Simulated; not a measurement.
# La2Os4, LDA: a self-consistent calculation at fixed positions

Program: an electronic-structure code (development build), plane waves with its own PAW datasets. The cell is strained, with displaced atoms. It was generated, and needn't be a real material.

## Input

Lengths are in Å, energies in eV and positions fractional. Keys for the starting density, mixing and convergence are left out.

```yaml
crystal:
  lattice:
    - [-0.066099, 3.787493, 3.740295]
    - [3.897026, -0.133265, 3.807461]
    - [3.882965, 3.840598, -0.119204]
  atoms:
    - { symbol: La, position: [0.999993, 0.015337, 0.006832] }
    - { symbol: La, position: [0.247164, 0.257849, 0.243256] }
    - { symbol: Os, position: [0.626457, 0.625202, 0.612798], spin: 2, spin_axis: [-0.41791, -0.55445, -0.71967] }
    - { symbol: Os, position: [0.13551, 0.625512, 0.618022], spin: 2, spin_axis: [0.90556, 0.13966, -0.40058] }
    - { symbol: Os, position: [0.638056, 0.596791, 0.126864], spin: 2, spin_axis: [-0.4741, -0.67225, -0.5686] }
    - { symbol: Os, position: [0.631309, 0.114386, 0.626467], spin: 2, spin_axis: [-0.00827, 0.81311, 0.58205] }
kpoints:
  mp_grid: { grid: [4, 4, 4], shift: [0.5, 0.0, 0.0] }
magnetization:
  noncollinear: true
  spin_orbit: false
scf:
  occupations: { method: fermi_dirac, width: 0.1012 }
hamiltonian:
  pseudopotentials: { kind: paw }
  xc: lda
basis:
  ecutwfc: 420
```

## Result

- Free energy: -56625.9977 eV per cell, -9437.6663 eV per atom (its zero depends on the PAW datasets)
- Energy extrapolated to zero smearing: -56625.8798 eV per cell
- Valence electrons: 86
- k-points at the start of the run: 64
- Spin: spinor wavefunctions, with every site's spin moment under 0.01 μB

Electrons near each atom are the smooth valence density's integral over a sphere (radii in Å: La 1.40, Os 1.40). The spheres may overlap, only waves up to 11 Å⁻¹ are summed, and the values aren't ionic charges.

| Atom | Electrons |
|---|---|
| La 1 | 8.41 |
| La 2 | 8.42 |
| Os 3 | 14.90 |
| Os 4 | 14.90 |
| Os 5 | 14.90 |
| Os 6 | 14.88 |

Long-wave Fourier components of the smooth valence density, as its integral over the cell times exp(-iG·r), in electrons:

| h k l | d, Å | Re | Im |
|---|---|---|---|
| 0 1 0 | 4.561 | -11.8 | 8.89 |
| 0 0 1 | 4.540 | -11.3 | 9.19 |
| 1 0 0 | 4.454 | -9.85 | 11.1 |
| 1 1 1 | 4.355 | -10.5 | -11.5 |
| 0 1 1 | 3.922 | -1.28 | -0.88 |
| 1 0 1 | 3.877 | 1.53 | -0.61 |
| 1 1 0 | 3.830 | 1.40 | -0.34 |
| 0 1 -1 | 2.793 | 6.98 | -3.80 |
| 1 -1 0 | 2.787 | 6.62 | -0.20 |
| 1 0 -1 | 2.760 | 6.74 | 0.60 |
| 1 1 2 | 2.729 | 6.62 | -1.97 |
| 1 2 1 | 2.721 | 6.21 | -0.29 |
| 2 1 1 | 2.661 | 6.21 | -0.24 |
| 1 -1 1 | 2.380 | 9.90 | -14.1 |

This state isn't known to be the ground state.
